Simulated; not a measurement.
# Na2Be2H6, a composed functional: a self-consistent calculation at fixed positions

Program: an electronic-structure code (development build), plane waves with its own PAW datasets. The cell is strained, with displaced atoms. It was generated, and needn't be a real material.

## Input

Lengths are in Å, energies in eV and positions fractional. Keys for the starting density, mixing and convergence are left out.

```yaml
crystal:
  lattice:
    - [6.644401, 0.005125, 0.000969]
    - [0.002562, 3.317921, 0.001806]
    - [0.000484, 0.001806, 3.317441]
  atoms:
    - { symbol: Na, position: [0.244138, 0.498889, 0.503045] }
    - { symbol: Na, position: [0.753019, 0.509374, 0.508356] }
    - { symbol: Be, position: [0.993854, 0.007907, 0.005549] }
    - { symbol: Be, position: [0.512092, 0.01163, 0.012649] }
    - { symbol: H, position: [0.986383, 0.998953, 0.507608] }
    - { symbol: H, position: [0.502578, 0.980241, 0.515423] }
    - { symbol: H, position: [0.254429, 0.006843, 0.002307] }
    - { symbol: H, position: [0.752438, 0.00358, 0.990425] }
    - { symbol: H, position: [0.00451, 0.484335, 0.001036] }
    - { symbol: H, position: [0.495024, 0.510905, 0.000974] }
kpoints:
  mp_grid: { grid: [3, 5, 5], shift: [0.0, 0.5, 0.5] }
magnetization:
  spin_polarized: false
scf:
  occupations: { method: fermi_dirac }
  lower_state_search: "off"
hamiltonian:
  pseudopotentials: { kind: paw }
  xc: { exchange: { slater: 0.8, rpw86: 0.2 }, correlation: pbe }
basis:
  ecutwfc: 420
```

## Result

- Free energy: -3192.6220 eV per cell, -319.2622 eV per atom (its zero depends on the PAW datasets)
- Energy extrapolated to zero smearing: -3192.6218 eV per cell
- Valence electrons: 28
- k-points at the start of the run: 38
- Spin: not polarised

Electrons near each atom are the smooth valence density's integral over a sphere (radii in Å: Na 1.40, Be 1.31, H 0.66). The spheres may overlap, only waves up to 11 Å⁻¹ are summed, and the values aren't ionic charges.

| Atom | Electrons |
|---|---|
| Na 1 | 8.47 |
| Na 2 | 8.51 |
| Be 3 | 2.16 |
| Be 4 | 2.14 |
| H 5 | 0.66 |
| H 6 | 0.66 |
| H 7 | 0.64 |
| H 8 | 0.68 |
| H 9 | 0.67 |
| H 10 | 0.66 |

Long-wave Fourier components of the smooth valence density, as its integral over the cell times exp(-iG·r), in electrons:

| h k l | d, Å | Re | Im |
|---|---|---|---|
| 1 0 0 | 6.644 | 0.44 | 0.21 |
| 2 0 0 | 3.322 | -11.0 | -0.13 |
| 0 1 0 | 3.318 | -11.0 | 0.28 |
| 0 0 1 | 3.317 | -11.0 | 0.55 |
| 1 1 0 | 2.970 | -0.82 | -0.01 |
| 1 0 1 | 2.968 | -0.65 | -0.05 |
| 1 0 -1 | 2.968 | -0.09 | -0.05 |
| 1 -1 0 | 2.967 | 0.08 | 0.38 |
| 2 1 0 | 2.349 | 11.0 | 0.05 |
| 2 0 1 | 2.348 | 11.0 | -0.22 |
| 0 1 1 | 2.347 | 11.0 | -0.81 |
| 2 0 -1 | 2.347 | 11.0 | 0.56 |
| 2 -1 0 | 2.346 | 11.0 | 0.58 |
| 0 1 -1 | 2.345 | 11.0 | -0.15 |

This state isn't known to be the ground state.
